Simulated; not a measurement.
# TlBr, a composed functional: a self-consistent calculation at fixed positions

Program: an electronic-structure code (development build), plane waves with its own PAW datasets. The cell is a crystal's, with a point defect. It was generated, and needn't be a real material.

## Input

Lengths are in Å, energies in eV and positions fractional. Keys for the starting density, mixing and convergence are left out.

```yaml
crystal:
  lattice:
    - [4.120051, 0.002261, -0.006927]
    - [0.002261, 4.092533, -0.024592]
    - [-0.006927, -0.024592, 4.025353]
  atoms:
    - { symbol: Tl, position: [0.936711, 0.005509, 0.018543] }
    - { symbol: Br, position: [0.418278, 0.402506, 0.550643] }
kpoints:
  mp_grid: { grid: [5, 5, 5], shift: [0.5, 0.0, 0.0] }
magnetization:
  spin_polarized: false
scf:
  occupations: { method: fermi_dirac }
  lower_state_search: "off"
hamiltonian:
  pseudopotentials: { kind: paw }
  xc: { exchange: { b88: 0.52, rpw86: 0.48 }, correlation: lda }
basis:
  ecutwfc: 420
```

## Result

- Free energy: -14449.6669 eV per cell, -7224.8335 eV per atom (its zero depends on the PAW datasets)
- Energy extrapolated to zero smearing: -14449.6669 eV per cell
- Valence electrons: 20
- k-points at the start of the run: 63
- Spin: not polarised

Electrons near each atom are the smooth valence density's integral over a sphere (radii in Å: Tl 1.40, Br 1.40). The spheres may overlap, only waves up to 11 Å⁻¹ are summed, and the values aren't ionic charges.

| Atom | Electrons |
|---|---|
| Tl 1 | 11.14 |
| Br 2 | 6.08 |

Long-wave Fourier components of the smooth valence density, as its integral over the cell times exp(-iG·r), in electrons:

| h k l | d, Å | Re | Im |
|---|---|---|---|
| 1 0 0 | 4.120 | 4.35 | 1.27 |
| 0 1 0 | 4.092 | 5.29 | -2.86 |
| 0 0 1 | 4.025 | 4.60 | 0.34 |
| 1 1 0 | 2.905 | 7.42 | 4.87 |
| 1 -1 0 | 2.902 | 8.79 | 2.52 |
| 0 1 -1 | 2.887 | 8.22 | 2.74 |
| 1 0 -1 | 2.884 | 7.59 | 5.27 |
| 1 0 1 | 2.874 | 8.98 | 2.35 |
| 0 1 1 | 2.852 | 9.00 | -0.21 |
| 1 1 -1 | 2.368 | 4.39 | 0.85 |
| 1 -1 1 | 2.361 | 3.48 | 2.22 |
| 1 -1 -1 | 2.347 | 2.88 | 2.33 |
| 1 1 1 | 2.343 | 3.89 | 0.16 |
| 2 0 0 | 2.060 | 3.29 | 3.65 |

This state isn't known to be the ground state.
